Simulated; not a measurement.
# Se4In2Hg, r2SCAN: a self-consistent calculation at fixed positions

Program: an electronic-structure code (development build), plane waves with its own PAW datasets. The cell is a crystal's, with a point defect. It was generated, and needn't be a real material. It carries a charge of +1 e.

## Input

Lengths are in Å, energies in eV and positions fractional. Keys for the starting density, mixing and convergence are left out.

```yaml
crystal:
  lattice:
    - [0.006624, 6.054718, -0.037863]
    - [5.758378, 0.006624, -0.163619]
    - [3.04998, 3.069427, -5.861412]
  atoms:
    - { symbol: Se, position: [0.388806, 0.424794, 0.712889] }
    - { symbol: Se, position: [0.602821, 0.099563, 0.246123] }
    - { symbol: Se, position: [0.921051, 0.862289, 0.71044] }
    - { symbol: In, position: [0.15186, 0.648413, 0.265859] }
    - { symbol: Hg, position: [0.997856, 0.999636, 0.989088] }
    - { symbol: Se, position: [0.732645, 0.250111, 0.511774] }
    - { symbol: In, position: [0.491544, 0.490915, 0.01786] }
kpoints:
  mp_grid: { grid: [4, 4, 3], shift: [0.0, 0.5, 0.0] }
magnetization:
  spin_polarized: false
scf:
  occupations: { method: methfessel_paxton, width: 0.0126 }
  lower_state_search: "off"
hamiltonian:
  pseudopotentials: { kind: paw }
  xc: r2scan
total_charge: 1
basis:
  ecutwfc: 500
```

## Result

- Free energy: -46971.1604 eV per cell, -6710.1658 eV per atom (its zero depends on the PAW datasets)
- Energy extrapolated to zero smearing: -46971.1604 eV per cell
- Valence electrons: 109
- k-points at the start of the run: 24
- Spin: not polarised

Electrons near each atom are the smooth valence density's integral over a sphere (radii in Å: Se 1.40, In 1.40, Hg 1.40). The spheres may overlap, only waves up to 11 Å⁻¹ are summed, and the values aren't ionic charges.

| Atom | Electrons |
|---|---|
| Se 1 | 14.87 |
| Se 2 | 14.96 |
| Se 3 | 14.84 |
| In 4 | 11.39 |
| Hg 5 | 18.61 |
| Se 6 | 14.78 |
| In 7 | 11.53 |

Long-wave Fourier components of the smooth valence density, as the integral over the cell of the density times exp(-iG·r), in electrons:

| h k l | d, Å | Re | Im |
|---|---|---|---|
| 0 0 1 | 5.753 | 6.54 | 3.54 |
| 1 0 1 | 5.387 | 7.56 | -3.75 |
| 1 0 0 | 5.330 | 1.37 | 10.9 |
| 0 1 1 | 5.267 | 5.02 | 5.01 |
| 0 1 0 | 5.030 | 8.08 | -9.65 |
| 1 1 1 | 4.173 | 7.46 | 2.78 |
| 1 -1 0 | 4.166 | 14.4 | -2.59 |
| 1 1 2 | 3.462 | 37.8 | -41.0 |
| 1 -1 -1 | 3.428 | 26.7 | -39.1 |
| 1 -1 1 | 3.323 | 30.2 | 42.0 |
| 1 1 0 | 3.300 | 38.8 | 42.7 |
| 0 1 2 | 3.279 | 1.95 | -11.0 |
| 1 0 2 | 3.259 | 10.0 | 16.5 |
| 1 0 -1 | 3.221 | 4.05 | -17.6 |

This state isn't known to be the ground state.
